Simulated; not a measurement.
# Fe2O4Ag2, r2SCAN +U: a self-consistent calculation at fixed positions

Program: an electronic-structure code (development build), plane waves with its own PAW datasets. The cell matches entry 2105341 of the Crystallography Open Database, at 0.964 times its volume per atom.

## Input

Lengths are in Å, energies in eV and positions fractional. Keys for the starting density, mixing and convergence are left out.

```yaml
crystal:
  lattice:
    - [3.00250763, 0.0, 0.0]
    - [-1.50125382, 2.6002467, 0.0]
    - [0.0, 0.0, 12.2461606]
  atoms:
    - { symbol: Fe, position: [0.0, 0.0, 0.0], spin: 4.0 }
    - { symbol: Fe, position: [0.0, 0.0, 0.5], spin: -4.0 }
    - { symbol: O, position: [0.3333, 0.6667, 0.0833], spin: 0.0 }
    - { symbol: O, position: [0.6666, 0.3333, 0.5833], spin: 0.0 }
    - { symbol: O, position: [0.3333, 0.6667, 0.4167], spin: 0.0 }
    - { symbol: O, position: [0.6667, 0.3334, 0.9167], spin: 0.0 }
    - { symbol: Ag, position: [0.3333, 0.6667, 0.25], spin: 0.0 }
    - { symbol: Ag, position: [0.6666, 0.3333, 0.75], spin: 0.0 }
kpoints:
  mp_grid: { grid: [7, 7, 2], shift: [0.0, 0.0, 0.0] }
magnetization:
  spin_polarized: true
scf:
  occupations: { method: fermi_dirac, width: 0.0253 }
hamiltonian:
  pseudopotentials: { kind: paw }
  xc: r2scan
  hubbard:
    projectors: all-electron-ortho-atomic
    sites: [{ species: Fe, l: d, u: 4.72, j: 0.47 }]
basis:
  ecutwfc: 500
```

## Result

- Free energy: -26449.6252 eV per cell, -3306.2031 eV per atom (its zero depends on the PAW datasets)
- Energy extrapolated to zero smearing: -26449.6252 eV per cell
- Valence electrons: 94
- k-points at the start of the run: 50
- Spin: collinear
- Total spin moment of the cell: about 0.0 μB

Electrons near each atom are the smooth valence density's integral over a sphere (radii in Å: Fe 1.40, O 0.95, Ag 1.40). The spheres may overlap, only waves up to 11 Å⁻¹ are summed, and the values aren't ionic charges. The spin moments are the program's own, from other spheres that don't overlap.

| Atom | Electrons | Spin moment, μB |
|---|---|---|
| Fe 1 | 15.82 | 4.04 |
| Fe 2 | 15.82 | -4.04 |
| O 3 | 5.80 | 0.27 |
| O 4 | 5.80 | -0.27 |
| O 5 | 5.80 | -0.27 |
| O 6 | 5.80 | 0.27 |
| Ag 7 | 18.22 | 0.00 |
| Ag 8 | 18.22 | 0.00 |

Long-wave Fourier components of the smooth valence density, as its integral over the cell times exp(-iG·r), in electrons:

| h k l | d, Å | Re | Im |
|---|---|---|---|
| 0 0 2 | 6.123 | 5.93 | 0.00 |
| 0 0 4 | 3.062 | 39.1 | 0.00 |
| 1 -1 0 | 2.600 | 1.05 | -0.01 |
| 1 0 0 | 2.600 | 1.05 | 0.00 |
| 0 1 0 | 2.600 | 1.06 | 0.00 |
| 1 -1 1 | 2.543 | 25.9 | 0.01 |
| 1 -1 -1 | 2.543 | -25.9 | -0.01 |
| 1 0 1 | 2.543 | -25.9 | -0.01 |
| 1 0 -1 | 2.543 | 25.9 | 0.01 |
| 0 1 1 | 2.543 | 25.9 | 0.00 |
| 0 1 -1 | 2.543 | -25.9 | 0.00 |
| 1 -1 2 | 2.393 | 25.9 | 0.00 |
| 1 -1 -2 | 2.393 | 25.9 | 0.00 |
| 1 0 2 | 2.393 | 25.9 | 0.00 |

This state isn't known to be the ground state.
